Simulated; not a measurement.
# Ni4B2O8, PBE +U: a self-consistent calculation at fixed positions

Program: an electronic-structure code (development build), plane waves with its own PAW datasets. The cell is a known structure type with other elements put in, at an estimated volume. It was generated, and needn't be a real material.

## Input

Lengths are in Å, energies in eV and positions fractional. Keys for the starting density, mixing and convergence are left out.

```yaml
crystal:
  lattice:
    - [0.0, 3.92143784, 3.92143784]
    - [3.92143784, 0.0, 3.92143784]
    - [3.92143784, 3.92143784, 0.0]
  atoms:
    - { symbol: Ni, position: [0.625, 0.625, 0.625] }
    - { symbol: Ni, position: [0.125, 0.625, 0.625] }
    - { symbol: Ni, position: [0.625, 0.625, 0.125] }
    - { symbol: Ni, position: [0.625, 0.125, 0.625] }
    - { symbol: B, position: [0.0, 0.0, 0.0] }
    - { symbol: B, position: [0.25, 0.25, 0.25] }
    - { symbol: O, position: [0.3658, 0.3658, 0.3658] }
    - { symbol: O, position: [0.3474, 0.8842, 0.8842] }
    - { symbol: O, position: [0.3658, 0.3658, 0.9026] }
    - { symbol: O, position: [0.8842, 0.3474, 0.8842] }
    - { symbol: O, position: [0.9026, 0.3658, 0.3658] }
    - { symbol: O, position: [0.8842, 0.8842, 0.8842] }
    - { symbol: O, position: [0.3658, 0.9026, 0.3658] }
    - { symbol: O, position: [0.8842, 0.8842, 0.3474] }
kpoints:
  mp_grid: { grid: [4, 4, 4], shift: [0.0, 0.0, 0.0] }
magnetization:
  spin_polarized: true
scf:
  occupations: { method: gaussian, width: 0.0661 }
hamiltonian:
  pseudopotentials: { kind: paw }
  xc: pbe
  hubbard:
    projectors: all-electron-ortho-atomic
    sites: [{ species: Ni, l: d, u_eff: 1.09 }]
basis:
  ecutwfc: 420
```

## Result

- Free energy: -28204.6860 eV per cell, -2014.6204 eV per atom (its zero depends on the PAW datasets)
- Energy extrapolated to zero smearing: -28204.6758 eV per cell
- Valence electrons: 126
- k-points at the start of the run: 8
- Spin: collinear
- Total spin moment of the cell: about 6.0 μB

Electrons near each atom are the smooth valence density's integral over a sphere (radii in Å: Ni 1.38, B 1.15, O 0.95). The spheres may overlap, only waves up to 11 Å⁻¹ are summed, and the values aren't ionic charges. The spin moments are the program's own, from other spheres that don't overlap.

| Atom | Electrons | Spin moment, μB |
|---|---|---|
| Ni 1 | 17.92 | 1.29 |
| Ni 2 | 17.92 | 1.29 |
| Ni 3 | 17.92 | 1.29 |
| Ni 4 | 17.92 | 1.29 |
| B 5 | 3.84 | 0.02 |
| B 6 | 3.84 | 0.02 |
| O 7 | 5.73 | 0.07 |
| O 8 | 5.73 | 0.07 |
| O 9 | 5.73 | 0.07 |
| O 10 | 5.73 | 0.07 |
| O 11 | 5.73 | 0.07 |
| O 12 | 5.73 | 0.07 |
| O 13 | 5.73 | 0.07 |
| O 14 | 5.73 | 0.07 |

Long-wave Fourier components of the smooth valence density, as its integral over the cell times exp(-iG·r), in electrons:

| h k l | d, Å | Re | Im |
|---|---|---|---|
| 0 0 1 | 4.528 | -17.5 | 17.5 |
| 0 1 0 | 4.528 | -17.5 | 17.5 |
| 1 0 0 | 4.528 | -17.5 | 17.5 |
| 1 1 1 | 4.528 | -17.5 | -17.5 |
| 1 2 1 | 2.773 | 2.32 | 0.00 |
| 2 1 1 | 2.773 | 2.32 | 0.00 |
| 0 1 -1 | 2.773 | 2.32 | 0.00 |
| 1 0 -1 | 2.773 | 2.32 | 0.00 |
| 1 1 2 | 2.773 | 2.32 | 0.00 |
| 1 -1 0 | 2.773 | 2.32 | 0.00 |
| 0 1 2 | 2.365 | 18.0 | 18.0 |
| 0 2 1 | 2.365 | 18.0 | 18.0 |
| 1 0 2 | 2.365 | 18.0 | 18.0 |
| 1 1 -1 | 2.365 | 18.0 | -18.0 |

This state isn't known to be the ground state.
